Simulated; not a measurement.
# N4C4Na4Se4, r2SCAN: a self-consistent calculation at fixed positions

Program: an electronic-structure code (development build), plane waves with its own PAW datasets. The cell is a known structure type with other elements put in, at an estimated volume. It was generated, and needn't be a real material.

## Input

Lengths are in Å, energies in eV and positions fractional. Keys for the starting density, mixing and convergence are left out.

```yaml
crystal:
  lattice:
    - [4.19327, 0.0, 0.0]
    - [0.0, 5.820695, 0.0]
    - [0.0, 0.0, 13.796741]
  atoms:
    - { symbol: "N", position: [0.25, 0.70826, 0.06412] }
    - { symbol: "N", position: [0.25, 0.79174, 0.56412] }
    - { symbol: "N", position: [0.75, 0.29174, 0.93588] }
    - { symbol: "N", position: [0.75, 0.20826, 0.43588] }
    - { symbol: C, position: [0.25, 0.88101, 0.11421] }
    - { symbol: C, position: [0.25, 0.61899, 0.61421] }
    - { symbol: C, position: [0.75, 0.11899, 0.88579] }
    - { symbol: C, position: [0.75, 0.38101, 0.38579] }
    - { symbol: Na, position: [0.25, 0.93949, 0.39263] }
    - { symbol: Na, position: [0.25, 0.56051, 0.89263] }
    - { symbol: Na, position: [0.75, 0.06051, 0.60737] }
    - { symbol: Na, position: [0.75, 0.43949, 0.10737] }
    - { symbol: Se, position: [0.25, 0.12013, 0.18592] }
    - { symbol: Se, position: [0.25, 0.37987, 0.68592] }
    - { symbol: Se, position: [0.75, 0.87987, 0.81408] }
    - { symbol: Se, position: [0.75, 0.62013, 0.31408] }
kpoints:
  mp_grid: { grid: [4, 3, 2], shift: [0.5, 0.5, 0.5] }
magnetization:
  spin_polarized: false
scf:
  occupations: { method: methfessel_paxton, width: 0.0651 }
  lower_state_search: "off"
hamiltonian:
  pseudopotentials: { kind: paw }
  xc: r2scan
basis:
  ecutwfc: 500
```

## Result

- Free energy: -30417.3155 eV per cell, -1901.0822 eV per atom (its zero depends on the PAW datasets)
- Energy extrapolated to zero smearing: -30417.3155 eV per cell
- Valence electrons: 136
- k-points at the start of the run: 4
- Spin: not polarised

Electrons near each atom are the smooth valence density's integral over a sphere (radii in Å: N 1.02, C 1.06, Na 1.40, Se 1.40). The spheres may overlap, only waves up to 11 Å⁻¹ are summed, and the values aren't ionic charges.

| Atom | Electrons |
|---|---|
| N 1 | 5.21 |
| N 2 | 5.21 |
| N 3 | 5.21 |
| N 4 | 5.21 |
| C 5 | 4.66 |
| C 6 | 4.66 |
| C 7 | 4.66 |
| C 8 | 4.66 |
| Na 9 | 8.20 |
| Na 10 | 8.20 |
| Na 11 | 8.20 |
| Na 12 | 8.20 |
| Se 13 | 15.45 |
| Se 14 | 15.45 |
| Se 15 | 15.45 |
| Se 16 | 15.45 |

Long-wave Fourier components of the smooth valence density, as its integral over the cell times exp(-iG·r), in electrons:

| h k l | d, Å | Re | Im |
|---|---|---|---|
| 0 0 2 | 6.898 | -18.6 | 0.00 |
| 0 1 1 | 5.363 | -4.03 | 0.00 |
| 0 1 -1 | 5.363 | -4.03 | 0.00 |
| 0 1 2 | 4.449 | -17.4 | 0.00 |
| 0 1 -2 | 4.449 | 17.4 | 0.00 |
| 0 1 3 | 3.608 | -27.1 | 0.00 |
| 0 1 -3 | 3.608 | -27.1 | 0.00 |
| 1 0 2 | 3.583 | -28.5 | 0.00 |
| 1 0 -2 | 3.583 | 28.5 | 0.00 |
| 0 0 4 | 3.449 | -37.3 | 0.00 |
| 1 1 0 | 3.402 | -0.42 | 0.00 |
| 1 -1 0 | 3.402 | 0.42 | 0.00 |
| 1 1 1 | 3.303 | -50.0 | 0.00 |
| 1 1 -1 | 3.303 | 50.0 | 0.00 |

This state isn't known to be the ground state.
